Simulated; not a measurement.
# N8Ge4Mg4, revPBE: a self-consistent calculation at fixed positions

Program: an electronic-structure code (development build), plane waves with its own PAW datasets. The cell is a known structure type with other elements put in, at an estimated volume. It was generated, and needn't be a real material.

## Input

Lengths are in Å, energies in eV and positions fractional. Keys for the starting density, mixing and convergence are left out.

```yaml
crystal:
  lattice:
    - [5.357208, 0.0, 0.0]
    - [0.0, 6.575238, 0.0]
    - [0.0, 0.0, 5.065736]
  atoms:
    - { symbol: "N", position: [0.04855, 0.09562, 0.3472] }
    - { symbol: "N", position: [0.95145, 0.90438, 0.8472] }
    - { symbol: "N", position: [0.45145, 0.59562, 0.8472] }
    - { symbol: "N", position: [0.54855, 0.40438, 0.3472] }
    - { symbol: "N", position: [0.10859, 0.65527, 0.4102] }
    - { symbol: "N", position: [0.89141, 0.34473, 0.9102] }
    - { symbol: "N", position: [0.39141, 0.15527, 0.9102] }
    - { symbol: "N", position: [0.60859, 0.84473, 0.4102] }
    - { symbol: Ge, position: [0.0693, 0.1249, 0.0] }
    - { symbol: Ge, position: [0.9307, 0.8751, 0.5] }
    - { symbol: Ge, position: [0.4307, 0.6249, 0.5] }
    - { symbol: Ge, position: [0.5693, 0.3751, 0.0] }
    - { symbol: Mg, position: [0.08448, 0.62255, 0.9866] }
    - { symbol: Mg, position: [0.91552, 0.37745, 0.4866] }
    - { symbol: Mg, position: [0.41552, 0.12255, 0.4866] }
    - { symbol: Mg, position: [0.58448, 0.87745, 0.9866] }
kpoints:
  mp_grid: { grid: [4, 3, 4], shift: [0.5, 0.0, 0.0] }
magnetization:
  spin_polarized: false
scf:
  occupations: { method: fermi_dirac }
  lower_state_search: "off"
hamiltonian:
  pseudopotentials: { kind: paw }
  xc: revpbe
basis:
  ecutwfc: 420
```

## Result

- Free energy: -27986.5741 eV per cell, -1749.1609 eV per atom (its zero depends on the PAW datasets)
- Energy extrapolated to zero smearing: -27986.5741 eV per cell
- Valence electrons: 136
- k-points at the start of the run: 12
- Spin: not polarised

Electrons near each atom are the smooth valence density's integral over a sphere (radii in Å: N 1.02, Ge 1.40, Mg 1.40). The spheres may overlap, only waves up to 11 Å⁻¹ are summed, and the values aren't ionic charges.

| Atom | Electrons |
|---|---|
| N 1 | 5.27 |
| N 2 | 5.27 |
| N 3 | 5.27 |
| N 4 | 5.27 |
| N 5 | 5.19 |
| N 6 | 5.19 |
| N 7 | 5.19 |
| N 8 | 5.19 |
| Ge 9 | 14.99 |
| Ge 10 | 14.99 |
| Ge 11 | 14.99 |
| Ge 12 | 14.99 |
| Mg 13 | 9.50 |
| Mg 14 | 9.50 |
| Mg 15 | 9.50 |
| Mg 16 | 9.50 |

Long-wave Fourier components of the smooth valence density, as its integral over the cell times exp(-iG·r), in electrons:

| h k l | d, Å | Re | Im |
|---|---|---|---|
| 1 1 0 | 4.153 | 14.5 | 0.00 |
| 1 -1 0 | 4.153 | 14.5 | 0.00 |
| 0 1 1 | 4.013 | -2.22 | -15.1 |
| 0 1 -1 | 4.013 | 2.22 | -15.1 |
| 0 2 0 | 3.288 | 0.82 | 0.00 |
| 1 1 1 | 3.212 | -1.16 | -3.51 |
| 1 1 -1 | 3.212 | 1.16 | -3.51 |
| 1 -1 1 | 3.212 | -1.16 | -3.51 |
| 1 -1 -1 | 3.212 | 1.16 | -3.51 |
| 1 2 0 | 2.802 | -41.3 | 0.00 |
| 1 -2 0 | 2.802 | 41.3 | 0.00 |
| 2 0 0 | 2.679 | 49.6 | 0.00 |
| 0 0 2 | 2.533 | 61.6 | 27.1 |
| 2 1 0 | 2.481 | 3.33 | 0.00 |

This state isn't known to be the ground state.
